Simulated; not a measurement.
# Cr4F12, a composed functional +U: a self-consistent calculation at fixed positions

Program: an electronic-structure code (development build), plane waves with its own PAW datasets. The cell matches entry 2102656 of the Crystallography Open Database, at 0.962 times its volume per atom.

## Input

Lengths are in Å, energies in eV and positions fractional. Keys for the starting density, mixing and convergence are left out.

```yaml
crystal:
  lattice:
    - [4.65776194, 2.6891619, 8.69848319]
    - [-2.32888097, 1.34458095, 4.3492416]
    - [0.0, -2.6891619, 4.3492416]
  atoms:
    - { symbol: Cr, position: [0.0, 0.0, 0.0], spin: 3.0 }
    - { symbol: Cr, position: [0.5, 0.0, 0.0], spin: 3.0 }
    - { symbol: Cr, position: [0.25, 0.5, 0.5], spin: 3.0 }
    - { symbol: Cr, position: [0.75, 0.5, 0.5], spin: 3.0 }
    - { symbol: F, position: [0.4507, 0.5986, 0.25], spin: 0.0 }
    - { symbol: F, position: [0.9507, 0.5986, 0.25], spin: 0.0 }
    - { symbol: F, position: [0.125, 0.9014, 0.5986], spin: 0.0 }
    - { symbol: F, position: [0.625, 0.9014, 0.5986], spin: 0.0 }
    - { symbol: F, position: [0.2993, 0.25, 0.9014], spin: 0.0 }
    - { symbol: F, position: [0.7993, 0.25, 0.9014], spin: 0.0 }
    - { symbol: F, position: [0.0493, 0.4014, 0.75], spin: 0.0 }
    - { symbol: F, position: [0.5493, 0.4014, 0.75], spin: 0.0 }
    - { symbol: F, position: [0.375, 0.0986, 0.4014], spin: 0.0 }
    - { symbol: F, position: [0.875, 0.0986, 0.4014], spin: 0.0 }
    - { symbol: F, position: [0.2007, 0.75, 0.0986], spin: 0.0 }
    - { symbol: F, position: [0.7007, 0.75, 0.0986], spin: 0.0 }
kpoints:
  mp_grid: { grid: [3, 5, 5], shift: [0.0, 0.0, 0.0] }
magnetization:
  spin_polarized: true
scf:
  occupations: { method: fermi_dirac }
  lower_state_search: "off"
hamiltonian:
  pseudopotentials: { kind: paw }
  xc:
    exchange: { pbe: { weight: 1.0, kappa: 1.289, mu: 0.1721 } }
    correlation: { pbe: 1.0 }
  hubbard:
    projectors: all-electron-ortho-atomic
    sites: [{ species: Cr, l: d, u_eff: 4.27 }]
basis:
  ecutwfc: 420
```

## Result

- Free energy: -23114.2411 eV per cell, -1444.6401 eV per atom (its zero depends on the PAW datasets)
- Energy extrapolated to zero smearing: -23114.2411 eV per cell
- Valence electrons: 140
- k-points at the start of the run: 24
- Spin: collinear
- Total spin moment of the cell: about 12.0 μB

Electrons near each atom are the smooth valence density's integral over a sphere (radii in Å: Cr 1.40, F 0.96). The spheres may overlap, only waves up to 11 Å⁻¹ are summed, and the values aren't ionic charges. The spin moments are the program's own, from other spheres that don't overlap.

| Atom | Electrons | Spin moment, μB |
|---|---|---|
| Cr 1 | 14.71 | 2.37 |
| Cr 2 | 14.71 | 2.37 |
| Cr 3 | 14.71 | 2.37 |
| Cr 4 | 14.71 | 2.37 |
| F 5 | 6.81 | 0.01 |
| F 6 | 6.81 | 0.01 |
| F 7 | 6.81 | 0.01 |
| F 8 | 6.81 | 0.01 |
| F 9 | 6.81 | 0.01 |
| F 10 | 6.81 | 0.01 |
| F 11 | 6.81 | 0.01 |
| F 12 | 6.81 | 0.01 |
| F 13 | 6.81 | 0.01 |
| F 14 | 6.81 | 0.01 |
| F 15 | 6.81 | 0.01 |
| F 16 | 6.81 | 0.01 |

Long-wave Fourier components of the smooth valence density, as its integral over the cell times exp(-iG·r), in electrons:

| h k l | d, Å | Re | Im |
|---|---|---|---|
| 2 0 1 | 3.431 | 43.2 | 0.00 |
| 2 1 0 | 3.431 | 43.2 | 0.00 |
| 0 1 1 | 3.431 | 43.2 | 0.00 |
| 2 1 2 | 2.536 | 29.5 | 0.00 |
| 2 2 1 | 2.536 | 29.5 | 0.00 |
| 4 1 1 | 2.536 | 29.5 | 0.00 |
| 0 1 -1 | 2.329 | 3.18 | 0.00 |
| 2 0 -1 | 2.329 | 3.18 | 0.00 |
| 2 -1 0 | 2.329 | 3.18 | 0.00 |
| 4 2 2 | 2.175 | -23.4 | 0.00 |
| 2 0 2 | 2.053 | -42.4 | 0.00 |
| 2 2 0 | 2.053 | 42.4 | 0.00 |
| 0 1 2 | 2.053 | 42.4 | 0.00 |
| 0 2 1 | 2.053 | -42.4 | 0.00 |

This state isn't known to be the ground state.
